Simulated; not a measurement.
# SrO4BrBi2, PBE: a self-consistent calculation at fixed positions

Program: an electronic-structure code (development build), plane waves with its own PAW datasets. The cell is a known structure type with other elements put in, then strained and with its atoms displaced. It was generated, and needn't be a real material.

## Input

Lengths are in Å, energies in eV and positions fractional. Keys for the starting density, mixing and convergence are left out.

```yaml
crystal:
  lattice:
    - [3.828127, -0.015617, 0.004659]
    - [-0.015617, 3.936875, -0.018719]
    - [0.010995, -0.044178, 9.25067]
  atoms:
    - { symbol: Sr, position: [0.93537, 0.028521, 0.972086] }
    - { symbol: O, position: [0.508568, 0.084943, 0.857425] }
    - { symbol: O, position: [0.077, 0.541133, 0.87182] }
    - { symbol: O, position: [0.501904, 0.003142, 0.156856] }
    - { symbol: O, position: [0.002785, 0.476666, 0.160279] }
    - { symbol: Br, position: [0.021734, 0.983898, 0.513801] }
    - { symbol: Bi, position: [0.562764, 0.510567, 0.734929] }
    - { symbol: Bi, position: [0.475809, 0.498344, 0.286602] }
kpoints:
  mp_grid: { grid: [5, 5, 2], shift: [0.0, 0.5, 0.5] }
magnetization:
  spin_polarized: false
scf:
  occupations: { method: fermi_dirac }
  lower_state_search: "off"
hamiltonian:
  pseudopotentials: { kind: paw }
  xc: pbe
basis:
  ecutwfc: 420
```

## Result

- Free energy: -33389.2325 eV per cell, -4173.6541 eV per atom (its zero depends on the PAW datasets)
- Energy extrapolated to zero smearing: -33389.1508 eV per cell
- Valence electrons: 71
- k-points at the start of the run: 25
- Spin: not polarised

Electrons near each atom are the smooth valence density's integral over a sphere (radii in Å: Sr 1.40, O 0.95, Br 1.40, Bi 1.40). The spheres may overlap, only waves up to 11 Å⁻¹ are summed, and the values aren't ionic charges.

| Atom | Electrons |
|---|---|
| Sr 1 | 8.68 |
| O 2 | 5.78 |
| O 3 | 5.67 |
| O 4 | 5.54 |
| O 5 | 5.56 |
| Br 6 | 6.07 |
| Bi 7 | 12.80 |
| Bi 8 | 12.69 |

Long-wave Fourier components of the smooth valence density, as its integral over the cell times exp(-iG·r), in electrons:

| h k l | d, Å | Re | Im |
|---|---|---|---|
| 0 0 1 | 9.250 | 12.2 | 1.39 |
| 0 0 2 | 4.625 | -14.9 | 5.19 |
| 0 1 0 | 3.937 | -9.78 | -2.26 |
| 1 0 0 | 3.828 | -9.35 | 1.94 |
| 0 1 -1 | 3.635 | 4.61 | -3.65 |
| 0 1 1 | 3.610 | 4.17 | -1.61 |
| 1 0 1 | 3.540 | 0.57 | 2.04 |
| 1 0 -1 | 3.534 | 8.02 | 0.34 |
| 0 0 3 | 3.083 | -7.78 | 5.38 |
| 0 1 -2 | 3.012 | 20.5 | 1.38 |
| 0 1 2 | 2.984 | 22.2 | -1.80 |
| 1 0 2 | 2.952 | 23.4 | -1.91 |
| 1 0 -2 | 2.946 | 18.9 | 0.87 |
| 1 -1 0 | 2.756 | 3.37 | 0.11 |

This state isn't known to be the ground state.
